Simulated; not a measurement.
# I2O8Rb2, r2SCAN: a self-consistent calculation at fixed positions

Program: an electronic-structure code (development build), plane waves with its own PAW datasets. The cell is strained, with displaced atoms. It was generated, and needn't be a real material.

## Input

Lengths are in Å, energies in eV and positions fractional. Keys for the starting density, mixing and convergence are left out.

```yaml
crystal:
  lattice:
    - [-0.076999, 6.275738, 0.146587]
    - [5.839164, -0.076999, -0.140454]
    - [3.035798, 2.937898, -6.580018]
  atoms:
    - { symbol: I, position: [0.863038, 0.621957, 0.753904] }
    - { symbol: I, position: [0.127396, 0.369463, 0.247496] }
    - { symbol: O, position: [0.263906, 0.173123, 0.399649] }
    - { symbol: O, position: [0.676946, 0.330962, 0.903061] }
    - { symbol: O, position: [0.831888, 0.416838, 0.409429] }
    - { symbol: O, position: [0.917614, 0.756988, 0.909145] }
    - { symbol: O, position: [0.741083, 0.819614, 0.596912] }
    - { symbol: O, position: [0.327426, 0.673426, 0.090421] }
    - { symbol: O, position: [0.170672, 0.587336, 0.59132] }
    - { symbol: O, position: [0.079454, 0.240072, 0.09784] }
    - { symbol: Rb, position: [0.374088, 0.119541, 0.750187] }
    - { symbol: Rb, position: [0.620154, 0.864214, 0.251985] }
kpoints:
  mp_grid: { grid: [3, 4, 3], shift: [0.5, 0.5, 0.5] }
magnetization:
  spin_polarized: false
scf:
  occupations: { method: fermi_dirac }
  lower_state_search: "off"
hamiltonian:
  pseudopotentials: { kind: paw }
  xc: r2scan
basis:
  ecutwfc: 500
```

## Result

- Free energy: -26147.7193 eV per cell, -2178.9766 eV per atom (its zero depends on the PAW datasets)
- Energy extrapolated to zero smearing: -26147.7193 eV per cell
- Valence electrons: 100
- k-points at the start of the run: 18
- Spin: not polarised

Electrons near each atom are the smooth valence density's integral over a sphere (radii in Å: I 1.40, O 0.95, Rb 1.40). The spheres may overlap, only waves up to 11 Å⁻¹ are summed, and the values aren't ionic charges.

| Atom | Electrons |
|---|---|
| I 1 | 16.62 |
| I 2 | 16.49 |
| O 3 | 5.73 |
| O 4 | 5.80 |
| O 5 | 5.56 |
| O 6 | 5.69 |
| O 7 | 5.78 |
| O 8 | 5.70 |
| O 9 | 5.54 |
| O 10 | 5.78 |
| Rb 11 | 7.45 |
| Rb 12 | 7.45 |

Long-wave Fourier components of the smooth valence density, as the integral over the cell of the density times exp(-iG·r), in electrons:

| h k l | d, Å | Re | Im |
|---|---|---|---|
| 0 0 1 | 6.572 | 0.53 | -0.10 |
| 1 0 0 | 5.764 | 18.3 | 0.48 |
| 1 0 1 | 5.558 | -20.1 | -0.48 |
| 0 1 1 | 5.426 | -19.7 | -0.32 |
| 0 1 0 | 5.242 | -19.0 | 0.32 |
| 1 -1 0 | 4.322 | 0.89 | -0.40 |
| 1 1 1 | 4.221 | -0.43 | 0.21 |
| 1 -1 -1 | 3.727 | -36.7 | 0.57 |
| 1 0 -1 | 3.673 | 18.2 | 0.55 |
| 0 1 2 | 3.584 | 15.8 | 0.89 |
| 1 1 2 | 3.555 | 35.7 | 1.70 |
| 1 1 0 | 3.548 | -35.2 | -2.34 |
| 1 0 2 | 3.515 | -16.0 | -0.38 |
| 1 -1 1 | 3.505 | 35.2 | -0.35 |

This state isn't known to be the ground state.
